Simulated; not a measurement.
# Mg2N4Be4, PBE: a self-consistent calculation at fixed positions

Program: an electronic-structure code (development build), plane waves with its own PAW datasets. The cell is a slab in vacuum. It was generated, and needn't be a real material.

## Input

Lengths are in Å, energies in eV and positions fractional. Keys for the starting density, mixing and convergence are left out.

```yaml
crystal:
  lattice:
    - [5.014229, 0.0, 0.0]
    - [0.018864, -4.968031, 0.0]
    - [0.0, 0.0, 11.272086]
  atoms:
    - { symbol: Mg, position: [0.255983, 0.982313, 0.07221] }
    - { symbol: Mg, position: [0.710913, 0.030799, 0.198588] }
    - { symbol: "N", position: [0.56883, 0.283722, 0.071691] }
    - { symbol: "N", position: [0.084798, 0.29918, 0.198212] }
    - { symbol: "N", position: [0.912158, 0.718401, 0.070806] }
    - { symbol: "N", position: [0.430674, 0.738496, 0.193671] }
    - { symbol: Be, position: [0.588419, 0.636712, 0.040394] }
    - { symbol: Be, position: [0.080874, 0.649743, 0.215648] }
    - { symbol: Be, position: [0.887425, 0.39006, 0.064087] }
    - { symbol: Be, position: [0.423418, 0.377764, 0.201448] }
kpoints:
  mp_grid: { grid: [4, 4, 1], shift: [0.5, 0.0, 0.0] }
magnetization:
  spin_polarized: false
scf:
  occupations: { method: fermi_dirac }
  lower_state_search: "off"
hamiltonian:
  pseudopotentials: { kind: paw }
  xc: pbe
basis:
  ecutwfc: 420
```

## Result

- Free energy: -5755.6940 eV per cell, -575.5694 eV per atom (its zero depends on the PAW datasets)
- Energy extrapolated to zero smearing: -5755.6918 eV per cell
- Valence electrons: 48
- k-points at the start of the run: 8
- Spin: not polarised

Electrons near each atom are the smooth valence density's integral over a sphere (radii in Å: Mg 1.40, N 1.02, Be 1.31). The spheres may overlap, only waves up to 11 Å⁻¹ are summed, and the values aren't ionic charges.

| Atom | Electrons |
|---|---|
| Mg 1 | 9.47 |
| Mg 2 | 9.52 |
| N 3 | 5.01 |
| N 4 | 4.86 |
| N 5 | 4.94 |
| N 6 | 4.90 |
| Be 7 | 2.71 |
| Be 8 | 2.58 |
| Be 9 | 3.27 |
| Be 10 | 3.07 |

Long-wave Fourier components of the smooth valence density, as the integral over the cell of the density times exp(-iG·r), in electrons:

| h k l | d, Å | Re | Im |
|---|---|---|---|
| 0 0 1 | 11.272 | 28.2 | -31.6 |
| 0 0 2 | 5.636 | -3.24 | -28.5 |
| 1 0 0 | 5.014 | -2.96 | 0.07 |
| 0 1 0 | 4.968 | 9.89 | -0.23 |
| 1 0 1 | 4.581 | -0.33 | 0.90 |
| 1 0 -1 | 4.581 | -2.71 | -3.65 |
| 0 1 1 | 4.546 | 5.05 | -6.39 |
| 0 1 -1 | 4.546 | 6.88 | 7.70 |
| 0 0 3 | 3.757 | -10.5 | -7.37 |
| 1 0 2 | 3.746 | 0.34 | -1.84 |
| 1 0 -2 | 3.746 | 1.72 | -5.71 |
| 0 1 2 | 3.727 | -1.19 | -5.32 |
| 0 1 -2 | 3.727 | -1.13 | 8.97 |
| 1 1 0 | 3.536 | -1.10 | -0.04 |

This state isn't known to be the ground state.
